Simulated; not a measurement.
# Pt8Pu2, PBE +U: a self-consistent calculation at fixed positions

Program: an electronic-structure code (development build), plane waves with its own PAW datasets. The cell matches entry 1540220 of the Crystallography Open Database, at 1.023 times its volume per atom.

## Input

Lengths are in Å, energies in eV and positions fractional. Keys for the starting density, mixing and convergence are left out.

```yaml
crystal:
  lattice:
    - [5.29799461, 0.0, 0.0]
    - [0.0, 8.82562473, 0.0]
    - [0.0, 0.0, -4.59770814]
  atoms:
    - { symbol: Pt, position: [0.25, 0.25, 0.5] }
    - { symbol: Pt, position: [0.75, 0.75, 0.5] }
    - { symbol: Pt, position: [0.25, 0.75, 0.5] }
    - { symbol: Pt, position: [0.75, 0.25, 0.5] }
    - { symbol: Pu, position: [0.0, 0.0, 0.0] }
    - { symbol: Pu, position: [0.5, 0.5, 0.0] }
    - { symbol: Pt, position: [0.0, 0.333, 0.0] }
    - { symbol: Pt, position: [0.5, 0.833, 0.0] }
    - { symbol: Pt, position: [0.0, 0.667, 0.0] }
    - { symbol: Pt, position: [0.5, 0.167, 0.0] }
kpoints:
  mp_grid: { grid: [4, 2, 4], shift: [0.0, 0.5, 0.0] }
magnetization:
  spin_polarized: true
scf:
  occupations: { method: fermi_dirac }
hamiltonian:
  pseudopotentials: { kind: paw }
  xc: pbe
  hubbard:
    projectors: all-electron-ortho-atomic
    sites: [{ species: Pu, l: f, u: 6.73, j: 0.45 }]
basis:
  ecutwfc: 420
```

## Result

- Free energy: -130329.4578 eV per cell, -13032.9458 eV per atom (its zero depends on the PAW datasets)
- Energy extrapolated to zero smearing: -130329.3212 eV per cell
- Valence electrons: 176
- k-points at the start of the run: 16 (the crystal's symmetry wasn't imposed)
- Spin: collinear
- Total spin moment of the cell: about 10.0 μB

Electrons near each atom are the smooth valence density's integral over a sphere (radii in Å: Pt 1.40, Pu 1.40). The spheres may overlap, only waves up to 11 Å⁻¹ are summed, and the values aren't ionic charges. The spin moments are the program's own, from other spheres that don't overlap.

| Atom | Electrons | Spin moment, μB |
|---|---|---|
| Pt 1 | 16.96 | -0.04 |
| Pt 2 | 16.96 | -0.04 |
| Pt 3 | 16.96 | -0.04 |
| Pt 4 | 16.96 | -0.04 |
| Pu 5 | 13.15 | 4.82 |
| Pu 6 | 13.15 | 4.82 |
| Pt 7 | 16.99 | -0.04 |
| Pt 8 | 16.99 | -0.04 |
| Pt 9 | 16.99 | -0.04 |
| Pt 10 | 16.99 | -0.04 |

Long-wave Fourier components of the smooth valence density, as the integral over the cell of the density times exp(-iG·r), in electrons:

| h k l | d, Å | Re | Im |
|---|---|---|---|
| 0 0 1 | 4.598 | 22.2 | 0.00 |
| 1 1 0 | 4.542 | -6.65 | 0.00 |
| 1 -1 0 | 4.542 | -6.65 | 0.00 |
| 0 2 0 | 4.413 | -63.1 | 0.00 |
| 1 1 1 | 3.231 | -6.67 | 0.00 |
| 1 1 -1 | 3.231 | -6.67 | 0.00 |
| 1 -1 1 | 3.231 | -6.67 | 0.00 |
| 1 -1 -1 | 3.231 | -6.67 | 0.00 |
| 0 2 1 | 3.184 | 38.4 | 0.00 |
| 0 2 -1 | 3.184 | 38.4 | 0.00 |
| 2 0 0 | 2.649 | 12.3 | 0.00 |
| 1 3 0 | 2.572 | 48.1 | 0.00 |
| 1 -3 0 | 2.572 | 48.1 | 0.00 |
| 0 0 2 | 2.299 | 74.0 | 0.00 |

A later search on this cell and these settings reached a lower state, so the state above isn't the ground state. An open f shell has many self-consistent states, and a run often ends in a higher one.
